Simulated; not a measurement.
# Mo6Pt2, r2SCAN0: a self-consistent calculation at fixed positions

Program: an electronic-structure code (development build), plane waves with its own PAW datasets. The cell is strained, with displaced atoms. It was generated, and needn't be a real material.

## Input

Lengths are in Å, energies in eV and positions fractional. Keys for the starting density, mixing and convergence are left out.

```yaml
crystal:
  lattice:
    - [5.018347, 0.119322, 0.054553]
    - [0.119322, 5.051896, -0.086717]
    - [0.054553, -0.086717, 4.953547]
  atoms:
    - { symbol: Mo, position: [0.216077, 0.949431, 0.527739] }
    - { symbol: Mo, position: [0.497148, 0.758056, 0.988344] }
    - { symbol: Mo, position: [0.760669, 0.016897, 0.48564] }
    - { symbol: Mo, position: [0.48651, 0.246309, 0.993564] }
    - { symbol: Mo, position: [0.012301, 0.50191, 0.768307] }
    - { symbol: Mo, position: [0.99525, 0.508673, 0.240407] }
    - { symbol: Pt, position: [0.989416, 0.016648, 0.008044] }
    - { symbol: Pt, position: [0.486667, 0.522674, 0.52331] }
kpoints:
  mp_grid: { grid: [2, 2, 3], shift: [0, 0, 0] }
magnetization:
  spin_polarized: false
scf:
  occupations: { method: fermi_dirac, width: 0.0493 }
hamiltonian:
  pseudopotentials: { kind: paw }
  xc: r2scan0
basis:
  ecutwfc: 500
```

## Result

The hybrid ran on the mesh above. Its free energy and density were then corrected to a 4×4×4 mesh, by adding the change that an r2SCAN run showed between the two meshes.

- Free energy: -54863.9328 eV per cell, -6857.9916 eV per atom (its zero depends on the PAW datasets)
- Valence electrons: 120
- k-points at the start of the run: 8
- Spin: not polarised

Electrons near each atom are the smooth valence density's integral over a sphere (radii in Å: Mo 1.40, Pt 1.40). The spheres may overlap, only waves up to 11 Å⁻¹ are summed, and the values aren't ionic charges.

| Atom | Electrons |
|---|---|
| Mo 1 | 12.99 |
| Mo 2 | 12.82 |
| Mo 3 | 12.83 |
| Mo 4 | 12.76 |
| Mo 5 | 12.91 |
| Mo 6 | 12.84 |
| Pt 7 | 17.43 |
| Pt 8 | 17.38 |

Long-wave Fourier components of the smooth valence density, as its integral over the cell times exp(-iG·r), in electrons:

| h k l | d, Å | Re | Im |
|---|---|---|---|
| 0 1 0 | 5.045 | 0.30 | 3.59 |
| 1 0 0 | 5.013 | 3.13 | -1.70 |
| 0 0 1 | 4.950 | 2.26 | 3.55 |
| 1 1 0 | 3.645 | 12.0 | 0.92 |
| 0 1 -1 | 3.598 | 7.16 | -3.23 |
| 1 0 1 | 3.564 | 9.39 | -2.68 |
| 1 0 -1 | 3.482 | 2.34 | 3.79 |
| 1 -1 0 | 3.474 | 5.13 | 4.71 |
| 0 1 1 | 3.473 | 5.48 | -6.45 |
| 1 1 -1 | 2.947 | -9.12 | -2.32 |
| 1 1 1 | 2.923 | -5.80 | 0.84 |
| 1 -1 1 | 2.899 | 0.14 | 0.21 |
| 1 -1 -1 | 2.791 | -0.55 | -1.45 |
| 0 2 0 | 2.523 | 28.7 | -2.50 |

This state isn't known to be the ground state.
